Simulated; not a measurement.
# Cu2Ag2Pt2, r2SCAN0: a self-consistent calculation at fixed positions

Program: an electronic-structure code (development build), plane waves with its own PAW datasets. The cell is a known structure type with other elements put in, at an estimated volume. It was generated, and needn't be a real material.

## Input

Lengths are in Å, energies in eV and positions fractional. Keys for the starting density, mixing and convergence are left out.

```yaml
crystal:
  lattice:
    - [1.947034, 3.174064, 0.0]
    - [1.947034, -3.174064, 0.0]
    - [0.0, 0.0, -7.643272]
  atoms:
    - { symbol: Cu, position: [0.4328, 0.5672, 0.7514] }
    - { symbol: Cu, position: [0.5672, 0.4328, 0.2514] }
    - { symbol: Ag, position: [0.995, 0.005, 0.5] }
    - { symbol: Ag, position: [0.005, 0.995, 0.0] }
    - { symbol: Pt, position: [0.7859, 0.2141, 0.7516] }
    - { symbol: Pt, position: [0.2141, 0.7859, 0.2516] }
kpoints:
  mp_grid: { grid: [3, 3, 1], shift: [0, 0, 0] }
magnetization:
  spin_polarized: false
scf:
  occupations: { method: gaussian, width: 0.0278 }
hamiltonian:
  pseudopotentials: { kind: paw }
  xc: r2scan0
basis:
  ecutwfc: 500
```

## Result

The hybrid ran on the mesh above. Its free energy and density were then corrected to a 5×5×3 mesh, by adding the change that an r2SCAN run showed between the two meshes.

- Free energy: -53524.4351 eV per cell, -8920.7392 eV per atom (its zero depends on the PAW datasets)
- Valence electrons: 112
- k-points at the start of the run: 4
- Spin: not polarised

Electrons near each atom are the smooth valence density's integral over a sphere (radii in Å: Cu 1.40, Ag 1.40, Pt 1.40). The spheres may overlap, only waves up to 11 Å⁻¹ are summed, and the values aren't ionic charges.

| Atom | Electrons |
|---|---|
| Cu 1 | 19.68 |
| Cu 2 | 19.68 |
| Ag 3 | 18.43 |
| Ag 4 | 18.43 |
| Pt 5 | 17.70 |
| Pt 6 | 17.70 |

Long-wave Fourier components of the smooth valence density, as its integral over the cell times exp(-iG·r), in electrons:

| h k l | d, Å | Re | Im |
|---|---|---|---|
| 0 0 2 | 3.822 | -29.0 | 1.09 |
| 0 1 0 | 3.319 | 4.65 | 0.00 |
| 1 0 0 | 3.319 | 4.65 | 0.00 |
| 1 -1 0 | 3.174 | 25.6 | 0.00 |
| 0 1 1 | 3.045 | 9.53 | 0.69 |
| 0 1 -1 | 3.045 | -9.53 | 0.69 |
| 1 0 1 | 3.045 | -9.53 | -0.69 |
| 1 0 -1 | 3.045 | 9.53 | -0.69 |
| 1 -1 1 | 2.931 | -31.0 | -1.28 |
| 1 -1 -1 | 2.931 | 31.0 | -1.28 |
| 0 1 2 | 2.506 | 42.0 | -0.35 |
| 0 1 -2 | 2.506 | 42.0 | 0.35 |
| 1 0 2 | 2.506 | 42.0 | -0.35 |
| 1 0 -2 | 2.506 | 42.0 | 0.35 |

This state isn't known to be the ground state.
